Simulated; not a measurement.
# Pr2Co2C4, PBE: a self-consistent calculation at fixed positions

Program: an electronic-structure code (development build), plane waves with its own PAW datasets. The cell matches entry 1540893 of the Crystallography Open Database, at 0.972 times its volume per atom.

## Input

Lengths are in Å, energies in eV and positions fractional. Keys for the starting density, mixing and convergence are left out.

```yaml
crystal:
  lattice:
    - [3.66541777, 2.653602, 0.0]
    - [3.66541777, -2.653602, 0.0]
    - [1.07875508, 0.0, -5.19540405]
  atoms:
    - { symbol: Pr, position: [0.927, 0.073, 0.0], spin: 3.46 }
    - { symbol: Pr, position: [0.073, 0.927, 0.5], spin: 3.46 }
    - { symbol: Co, position: [0.64, 0.762, 0.941], spin: 2.0 }
    - { symbol: Co, position: [0.762, 0.64, 0.441], spin: 2.0 }
    - { symbol: C, position: [0.953, 0.593, 0.171], spin: 0.6 }
    - { symbol: C, position: [0.593, 0.953, 0.671], spin: 0.6 }
    - { symbol: C, position: [0.002, 0.852, 0.02], spin: 0.6 }
    - { symbol: C, position: [0.852, 0.002, 0.52], spin: 0.6 }
kpoints:
  mp_grid: { grid: [4, 4, 4], shift: [0.0, 0.0, 0.0] }
magnetization:
  spin_polarized: true
scf:
  occupations: { method: fermi_dirac }
  lower_state_search: "off"
hamiltonian:
  pseudopotentials: { kind: paw }
  xc: pbe
basis:
  ecutwfc: 420
```

## Result

- Free energy: -24949.0740 eV per cell, -3118.6342 eV per atom (its zero depends on the PAW datasets)
- Valence electrons: 76
- Spin: collinear
- Total spin moment of the cell: about -0.7 μB

Electrons near each atom are the smooth valence density's integral over a sphere (radii in Å: Pr 1.40, Co 1.39, C 1.06). The spheres may overlap, only waves up to 11 Å⁻¹ are summed, and the values aren't ionic charges. The spin moments are the program's own, from other spheres that don't overlap.

| Atom | Electrons | Spin moment, μB |
|---|---|---|
| Pr 1 | 14.22 | -0.12 |
| Pr 2 | 14.22 | -0.12 |
| Co 3 | 18.30 | 0.02 |
| Co 4 | 18.30 | 0.02 |
| C 5 | 4.83 | 0.00 |
| C 6 | 4.83 | 0.00 |
| C 7 | 8.53 | -0.01 |
| C 8 | 8.53 | -0.01 |

Long-wave Fourier components of the smooth valence density, as its integral over the cell times exp(-iG·r), in electrons:

| h k l | d, Å | Re | Im |
|---|---|---|---|
| 1 0 0 | 4.267 | 12.8 | 30.8 |
| 0 1 0 | 4.267 | 12.8 | 30.8 |
| 1 1 0 | 3.589 | -9.55 | -9.42 |
| 1 0 1 | 3.512 | -5.43 | -7.29 |
| 0 1 1 | 3.512 | 5.43 | 7.29 |
| 0 1 -1 | 3.118 | 5.71 | -7.69 |
| 1 0 -1 | 3.118 | -5.71 | 7.69 |
| 1 -1 0 | 2.654 | 23.6 | 0.00 |
| 0 0 2 | 2.598 | 28.9 | 11.3 |
| 1 -1 1 | 2.363 | -8.20 | 15.8 |
| 1 -1 -1 | 2.363 | 8.20 | 15.8 |
| 0 1 2 | 2.349 | -5.65 | 9.87 |
| 1 0 2 | 2.349 | -5.65 | 9.87 |
| 1 1 2 | 2.343 | 9.06 | -16.4 |

This state isn't known to be the ground state. An open f shell has many self-consistent states, and a run often ends in a higher one.
